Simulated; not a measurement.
# Au2Se8Cu2, r2SCAN: a self-consistent calculation at fixed positions

Program: an electronic-structure code (development build), plane waves with its own PAW datasets. The cell is strained, with displaced atoms. It was generated, and needn't be a real material.

## Input

Lengths are in Å, energies in eV and positions fractional. Keys for the starting density, mixing and convergence are left out.

```yaml
crystal:
  lattice:
    - [4.238563, 0.07986, -0.021175]
    - [0.137729, 7.42278, -0.099576]
    - [-0.501435, -0.116812, 8.209347]
  atoms:
    - { symbol: Au, position: [0.511898, 0.011656, 0.994536] }
    - { symbol: Au, position: [0.484598, 0.52151, 0.997099] }
    - { symbol: Se, position: [0.061932, 0.228323, 0.626384] }
    - { symbol: Se, position: [0.955672, 0.750525, 0.352347] }
    - { symbol: Se, position: [0.439591, 0.002892, 0.689293] }
    - { symbol: Se, position: [0.567975, 0.482792, 0.295947] }
    - { symbol: Se, position: [0.62283, 0.014353, 0.312362] }
    - { symbol: Se, position: [0.390823, 0.506118, 0.682836] }
    - { symbol: Cu, position: [0.985024, 0.225554, 0.321188], spin: 1.0 }
    - { symbol: Cu, position: [0.005967, 0.747495, 0.662324], spin: 1.0 }
    - { symbol: Se, position: [0.127656, 0.228245, 0.057629] }
    - { symbol: Se, position: [0.894095, 0.757332, 0.928832] }
kpoints:
  mp_grid: { grid: [4, 3, 3], shift: [0.5, 0.0, 0.5] }
magnetization:
  spin_polarized: true
scf:
  occupations: { method: fermi_dirac }
hamiltonian:
  pseudopotentials: { kind: paw }
  xc: r2scan
basis:
  ecutwfc: 500
```

## Result

- Free energy: -83414.6078 eV per cell, -6951.2173 eV per atom (its zero depends on the PAW datasets)
- Energy extrapolated to zero smearing: -83414.5795 eV per cell
- Valence electrons: 204
- k-points at the start of the run: 18
- Spin: collinear, with every site's spin moment under 0.01 μB

Electrons near each atom are the smooth valence density's integral over a sphere (radii in Å: Au 1.40, Se 1.40, Cu 1.40). The spheres may overlap, only waves up to 11 Å⁻¹ are summed, and the values aren't ionic charges.

| Atom | Electrons |
|---|---|
| Au 1 | 18.03 |
| Au 2 | 17.82 |
| Se 3 | 15.01 |
| Se 4 | 14.92 |
| Se 5 | 15.06 |
| Se 6 | 14.95 |
| Se 7 | 15.10 |
| Se 8 | 14.97 |
| Cu 9 | 18.78 |
| Cu 10 | 18.62 |
| Se 11 | 15.19 |
| Se 12 | 15.10 |

Long-wave Fourier components of the smooth valence density, as its integral over the cell times exp(-iG·r), in electrons:

| h k l | d, Å | Re | Im |
|---|---|---|---|
| 0 0 1 | 8.205 | 4.27 | -0.73 |
| 0 1 0 | 7.417 | 7.32 | -1.07 |
| 0 1 -1 | 5.575 | 22.3 | 1.85 |
| 0 1 1 | 5.431 | -23.7 | 0.27 |
| 1 0 0 | 4.227 | 4.10 | -0.65 |
| 0 0 2 | 4.102 | -12.3 | -1.71 |
| 1 0 -1 | 3.862 | -52.2 | 1.42 |
| 1 1 0 | 3.730 | -14.5 | 10.7 |
| 0 2 0 | 3.708 | -3.85 | -17.2 |
| 1 0 1 | 3.662 | -0.61 | -2.65 |
| 0 1 -2 | 3.631 | 14.0 | -2.33 |
| 1 -1 0 | 3.618 | 25.5 | 4.66 |
| 0 1 2 | 3.550 | -11.7 | 3.49 |
| 1 1 -1 | 3.490 | 4.22 | 5.83 |

This state isn't known to be the ground state.
